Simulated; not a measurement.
# KLuSe2, HSE06: a self-consistent calculation at fixed positions

Program: an electronic-structure code (development build), plane waves with its own PAW datasets. The cell is a known structure type with other elements put in, at an estimated volume. It was generated, and needn't be a real material.

## Input

Lengths are in Å, energies in eV and positions fractional. Keys for the starting density, mixing and convergence are left out.

```yaml
crystal:
  lattice:
    - [2.061599, 3.570793, 0.0]
    - [-2.061599, 3.570793, 0.0]
    - [-2.061599, 1.190261, 7.588118]
  atoms:
    - { symbol: K, position: [0.5, 0.0, 0.5] }
    - { symbol: Lu, position: [0.0, 0.0, 0.0] }
    - { symbol: Se, position: [0.2653, 0.4694, 0.7959] }
    - { symbol: Se, position: [0.7347, 0.5306, 0.2041] }
kpoints:
  mp_grid: { grid: [3, 3, 2], shift: [0, 0, 0] }
magnetization:
  spin_polarized: false
scf:
  occupations: { method: fermi_dirac }
hamiltonian:
  pseudopotentials: { kind: paw }
  xc: hse06
basis:
  ecutwfc: 420
```

## Result

The hybrid ran on the mesh above. Its free energy and density were then corrected to a 5×5×3 mesh, by adding the change that a PBE run showed between the two meshes.

- Free energy: -27219.4726 eV per cell, -6804.8681 eV per atom (its zero depends on the PAW datasets)
- Valence electrons: 66
- k-points at the start of the run: 8
- Spin: not polarised

Electrons near each atom are the smooth valence density's integral over a sphere (radii in Å: K 1.40, Lu 1.40, Se 1.40). The spheres may overlap, only waves up to 11 Å⁻¹ are summed, and the values aren't ionic charges.

| Atom | Electrons |
|---|---|
| K 1 | 7.86 |
| Lu 2 | 22.73 |
| Se 3 | 15.16 |
| Se 4 | 15.16 |

Long-wave Fourier components of the smooth valence density, as its integral over the cell times exp(-iG·r), in electrons:

| h k l | d, Å | Re | Im |
|---|---|---|---|
| 0 0 1 | 7.588 | 23.7 | 0.00 |
| 0 0 2 | 3.794 | 4.22 | 0.00 |
| 1 0 0 | 3.528 | 10.5 | 0.00 |
| 0 1 1 | 3.528 | 10.5 | 0.00 |
| 1 1 0 | 3.528 | 10.5 | 0.00 |
| 0 1 0 | 3.407 | 0.67 | 0.00 |
| 1 0 -1 | 3.407 | 0.67 | 0.00 |
| 1 1 1 | 3.407 | 0.67 | 0.00 |
| 0 1 2 | 3.025 | 42.7 | 0.00 |
| 1 0 1 | 3.025 | 42.7 | 0.00 |
| 1 1 -1 | 3.025 | 42.7 | 0.00 |
| 0 1 -1 | 2.810 | 2.07 | 0.00 |
| 1 0 -2 | 2.810 | 2.07 | 0.00 |
| 1 1 2 | 2.810 | 2.07 | 0.00 |

This state isn't known to be the ground state.
